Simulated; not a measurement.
# Cd2Au2S4Cs2, HSE06: a self-consistent calculation at fixed positions

Program: an electronic-structure code (development build), plane waves with its own PAW datasets. The cell is strained, with displaced atoms. It was generated, and needn't be a real material.

## Input

Lengths are in Å, energies in eV and positions fractional. Keys for the starting density, mixing and convergence are left out.

```yaml
crystal:
  lattice:
    - [6.381727, 0.027061, -0.019937]
    - [3.161976, -7.048687, -0.121165]
    - [0.018282, -0.095522, -5.776892]
  atoms:
    - { symbol: Cd, position: [0.758035, 0.998416, 0.510035] }
    - { symbol: Cd, position: [0.237435, 0.991819, 0.497099] }
    - { symbol: Au, position: [0.498432, 0.006942, 0.999707] }
    - { symbol: Au, position: [0.994923, 0.998779, 0.001882] }
    - { symbol: S, position: [0.62053, 0.7776, 0.72926] }
    - { symbol: S, position: [0.880314, 0.230679, 0.718315] }
    - { symbol: S, position: [0.384848, 0.220731, 0.287471] }
    - { symbol: S, position: [0.098782, 0.789874, 0.279764] }
    - { symbol: Cs, position: [0.251029, 0.499813, 0.76268] }
    - { symbol: Cs, position: [0.739489, 0.493696, 0.239944] }
kpoints:
  mp_grid: { grid: [2, 2, 2], shift: [0, 0, 0] }
magnetization:
  spin_polarized: false
scf:
  occupations: { method: fermi_dirac }
hamiltonian:
  pseudopotentials: { kind: paw }
  xc: hse06
basis:
  ecutwfc: 420
```

## Result

The hybrid ran on the mesh above. Its free energy and density were then corrected to a 3×3×3 mesh, by adding the change that a PBE run showed between the two meshes.

- Free energy: -57789.7639 eV per cell, -5778.9764 eV per atom (its zero depends on the PAW datasets)
- Valence electrons: 120
- k-points at the start of the run: 8
- Spin: not polarised

Electrons near each atom are the smooth valence density's integral over a sphere (radii in Å: Cd 1.40, Au 1.40, S 1.32, Cs 1.40). The spheres may overlap, only waves up to 11 Å⁻¹ are summed, and the values aren't ionic charges.

| Atom | Electrons |
|---|---|
| Cd 1 | 18.80 |
| Cd 2 | 18.76 |
| Au 3 | 18.04 |
| Au 4 | 18.18 |
| S 5 | 5.45 |
| S 6 | 5.47 |
| S 7 | 5.46 |
| S 8 | 5.66 |
| Cs 9 | 6.70 |
| Cs 10 | 6.70 |

Long-wave Fourier components of the smooth valence density, as its integral over the cell times exp(-iG·r), in electrons:

| h k l | d, Å | Re | Im |
|---|---|---|---|
| 0 1 0 | 7.059 | 60.8 | 0.07 |
| 1 0 0 | 5.834 | 2.11 | 1.02 |
| 1 1 0 | 5.797 | 3.39 | 1.47 |
| 0 0 1 | 5.775 | -4.95 | 0.71 |
| 0 1 1 | 4.542 | -4.01 | -1.03 |
| 0 1 -1 | 4.401 | -3.56 | -1.08 |
| 1 1 1 | 4.131 | -3.82 | 0.02 |
| 1 0 -1 | 4.119 | -0.30 | 0.56 |
| 1 0 1 | 4.089 | -4.12 | 0.21 |
| 1 1 -1 | 4.052 | -1.64 | 1.58 |
| 1 -1 0 | 3.803 | 1.93 | -0.97 |
| 1 2 0 | 3.772 | 2.36 | 2.12 |
| 0 2 0 | 3.530 | 51.2 | 1.93 |
| 1 -1 -1 | 3.209 | 16.6 | 0.74 |

This state isn't known to be the ground state.
